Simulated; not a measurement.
# O4V2Li2, PBE +U: a self-consistent calculation at fixed positions

Program: an electronic-structure code (development build), plane waves with its own PAW datasets. The cell is a known structure type with other elements put in, at an estimated volume. It was generated, and needn't be a real material.

## Input

Lengths are in Å, energies in eV and positions fractional. Keys for the starting density, mixing and convergence are left out.

```yaml
crystal:
  lattice:
    - [1.44318415, 2.49966245, 0.0]
    - [-2.8863683, 4.9993249, 0.0]
    - [0.0, -1.66644163, 4.80309528]
  atoms:
    - { symbol: O, position: [0.2268, 0.1134, 0.6804] }
    - { symbol: O, position: [0.2268, 0.6134, 0.6804] }
    - { symbol: O, position: [0.7732, 0.3866, 0.3196] }
    - { symbol: O, position: [0.7732, 0.8866, 0.3196] }
    - { symbol: V, position: [0.0, 0.0, 0.0], spin: 2.0 }
    - { symbol: V, position: [0.0, 0.5, 0.0], spin: -2.0 }
    - { symbol: Li, position: [0.5, 0.25, 0.5] }
    - { symbol: Li, position: [0.5, 0.75, 0.5] }
  symmetry: { detect: false, time_reversal: true }
kpoints:
  mp_grid: { grid: [7, 4, 4], shift: [0.0, 0.0, 0.5] }
magnetization:
  spin_polarized: true
scf:
  occupations: { method: fermi_dirac }
  lower_state_search: "off"
hamiltonian:
  pseudopotentials: { kind: paw }
  xc: pbe
  hubbard:
    projectors: all-electron-ortho-atomic
    sites: [{ species: V, l: d, u_eff: 6.36 }]
basis:
  ecutwfc: 420
```

## Result

- Free energy: -8498.2204 eV per cell, -1062.2776 eV per atom (its zero depends on the PAW datasets)
- Energy extrapolated to zero smearing: -8498.2204 eV per cell
- Valence electrons: 56
- k-points at the start of the run: 56
- Spin: collinear
- Total spin moment of the cell: about 0.0 μB

Electrons near each atom are the smooth valence density's integral over a sphere (radii in Å: O 0.95, V 1.40, Li 1.40). The spheres may overlap, only waves up to 11 Å⁻¹ are summed, and the values aren't ionic charges. The spin moments are the program's own, from other spheres that don't overlap.

| Atom | Electrons | Spin moment, μB |
|---|---|---|
| O 1 | 5.65 | -0.06 |
| O 2 | 5.65 | 0.06 |
| O 3 | 5.65 | 0.06 |
| O 4 | 5.65 | -0.06 |
| V 5 | 11.93 | 1.82 |
| V 6 | 11.93 | -1.82 |
| Li 7 | 5.21 | 0.00 |
| Li 8 | 5.21 | 0.00 |

Long-wave Fourier components of the smooth valence density, as its integral over the cell times exp(-iG·r), in electrons:

| h k l | d, Å | Re | Im |
|---|---|---|---|
| 0 0 1 | 4.803 | 6.90 | 0.00 |
| 0 2 0 | 2.463 | 12.6 | 0.00 |
| 1 0 0 | 2.463 | 12.7 | 0.00 |
| 1 2 -1 | 2.463 | 12.7 | 0.00 |
| 0 0 2 | 2.401 | 7.52 | 0.00 |
| 0 2 -1 | 2.362 | 2.68 | 0.00 |
| 1 0 -1 | 2.362 | 2.73 | 0.00 |
| 1 2 0 | 2.362 | 2.73 | 0.00 |
| 0 2 1 | 2.054 | 25.2 | 0.00 |
| 1 0 1 | 2.054 | 25.4 | 0.00 |
| 1 2 -2 | 2.054 | 25.4 | 0.00 |
| 0 2 -2 | 1.888 | 15.2 | 0.00 |
| 1 0 -2 | 1.888 | 15.2 | 0.00 |
| 1 2 1 | 1.888 | 15.2 | 0.00 |

This state isn't known to be the ground state.
